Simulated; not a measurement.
# V2Mg2, r2SCANh: a self-consistent calculation at fixed positions

Program: an electronic-structure code (development build), plane waves with its own PAW datasets. The cell is a known structure type with other elements put in, at an estimated volume. It was generated, and needn't be a real material.

## Input

Lengths are in Å, energies in eV and positions fractional. Keys for the starting density, mixing and convergence are left out.

```yaml
crystal:
  lattice:
    - [4.494248, 0.0, 0.0]
    - [0.0, 5.435352, 0.0]
    - [0.027215, 0.0, 4.724646]
  atoms:
    - { symbol: V, position: [0.0, 0.182, 0.25] }
    - { symbol: V, position: [0.0, 0.818, 0.75] }
    - { symbol: Mg, position: [0.5, 0.68, 0.25] }
    - { symbol: Mg, position: [0.5, 0.32, 0.75] }
kpoints:
  mp_grid: { grid: [3, 2, 3], shift: [0, 0, 0] }
magnetization:
  spin_polarized: false
scf:
  occupations: { method: gaussian, width: 0.192 }
hamiltonian:
  pseudopotentials: { kind: paw }
  xc: r2scanh
basis:
  ecutwfc: 500
```

## Result

The hybrid ran on the mesh above. Its free energy and density were then corrected to a 4×4×4 mesh, by adding the change that an r2SCAN run showed between the two meshes.

- Free energy: -9678.0670 eV per cell, -2419.5167 eV per atom (its zero depends on the PAW datasets)
- Valence electrons: 46
- k-points at the start of the run: 10
- Spin: not polarised

Electrons near each atom are the smooth valence density's integral over a sphere (radii in Å: V 1.40, Mg 1.40). The spheres may overlap, only waves up to 11 Å⁻¹ are summed, and the values aren't ionic charges.

| Atom | Electrons |
|---|---|
| V 1 | 11.46 |
| V 2 | 11.46 |
| Mg 3 | 8.72 |
| Mg 4 | 8.72 |

Long-wave Fourier components of the smooth valence density, as its integral over the cell times exp(-iG·r), in electrons:

| h k l | d, Å | Re | Im |
|---|---|---|---|
| 0 1 0 | 5.435 | 1.85 | 0.00 |
| 1 0 0 | 4.494 | 4.27 | 0.00 |
| 0 1 1 | 3.566 | -2.88 | 0.00 |
| 0 1 -1 | 3.566 | 2.88 | 0.00 |
| 1 1 0 | 3.464 | 13.9 | 0.00 |
| 1 -1 0 | 3.464 | 13.9 | 0.00 |
| 1 1 1 | 2.799 | -26.4 | 0.00 |
| 1 -1 1 | 2.799 | 26.4 | 0.00 |
| 1 1 -1 | 2.788 | 26.3 | 0.00 |
| 1 -1 -1 | 2.788 | -26.3 | 0.00 |
| 0 2 0 | 2.718 | -18.4 | 0.00 |
| 0 0 2 | 2.362 | -25.9 | 0.00 |
| 0 2 1 | 2.356 | -20.0 | 0.00 |
| 0 2 -1 | 2.356 | 20.0 | 0.00 |

This state isn't known to be the ground state.
